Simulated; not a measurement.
# Ce2Na2, a composed functional: a self-consistent calculation at fixed positions

Program: an electronic-structure code (development build), plane waves with its own PAW datasets. The cell is a known structure type with other elements put in, at an estimated volume. It was generated, and needn't be a real material.

## Input

Lengths are in Å, energies in eV and positions fractional. Keys for the starting density, mixing and convergence are left out.

```yaml
crystal:
  lattice:
    - [0.0, 3.8070712, 3.8070712]
    - [3.8070712, 0.0, 3.8070712]
    - [3.8070712, 3.8070712, 0.0]
  atoms:
    - { symbol: Ce, position: [0.0, 0.0, 0.0], spin: 1.0 }
    - { symbol: Ce, position: [0.25, 0.25, 0.25], spin: -1.0 }
    - { symbol: Na, position: [0.5, 0.5, 0.5], spin: 0.0 }
    - { symbol: Na, position: [0.75, 0.75, 0.75], spin: 0.0 }
kpoints:
  mp_grid: { grid: [4, 4, 4], shift: [0, 0, 0] }
magnetization:
  spin_polarized: true
scf:
  occupations: { method: fermi_dirac }
hamiltonian:
  pseudopotentials: { kind: paw }
  xc: { exchange: pbesol, correlation: pbesol, exx: { coeff: 0.373 } }
basis:
  ecutwfc: 420
```

## Result

- Free energy: -16011.8325 eV per cell, -4002.9581 eV per atom (its zero depends on the PAW datasets)
- Energy extrapolated to zero smearing: -16011.8249 eV per cell
- Valence electrons: 42
- k-points at the start of the run: 8
- Spin: collinear
- Total spin moment of the cell: about 0.1 μB

Electrons near each atom are the smooth valence density's integral over a sphere (radii in Å: Ce 1.40, Na 1.40). The spheres may overlap, only waves up to 11 Å⁻¹ are summed, and the values aren't ionic charges. The spin moments are the program's own, from other spheres that don't overlap.

| Atom | Electrons | Spin moment, μB |
|---|---|---|
| Ce 1 | 9.39 | 1.01 |
| Ce 2 | 9.39 | -0.97 |
| Na 3 | 8.45 | 0.00 |
| Na 4 | 8.46 | 0.03 |

Long-wave Fourier components of the smooth valence density, as its integral over the cell times exp(-iG·r), in electrons:

| h k l | d, Å | Re | Im |
|---|---|---|---|
| 0 1 0 | 4.396 | -0.32 | 0.33 |
| 1 0 0 | 4.396 | -0.32 | 0.33 |
| 0 0 1 | 4.396 | -0.32 | 0.33 |
| 1 1 1 | 4.396 | -0.32 | -0.33 |
| 0 1 -1 | 2.692 | 20.0 | 0.00 |
| 1 0 -1 | 2.692 | 20.0 | 0.00 |
| 1 -1 0 | 2.692 | 20.0 | 0.00 |
| 1 2 1 | 2.692 | 20.0 | 0.00 |
| 2 1 1 | 2.692 | 20.0 | 0.00 |
| 1 1 2 | 2.692 | 20.0 | 0.00 |
| 1 -1 1 | 2.296 | -3.30 | 3.29 |
| 1 -1 -1 | 2.296 | -3.30 | -3.29 |
| 0 1 2 | 2.296 | -3.30 | -3.29 |
| 0 2 1 | 2.296 | -3.30 | -3.29 |

A later search on this cell and these settings reached a state 1.0 meV per atom lower, so the state above isn't the ground state. An open f shell has many self-consistent states, and a run often ends in a higher one.
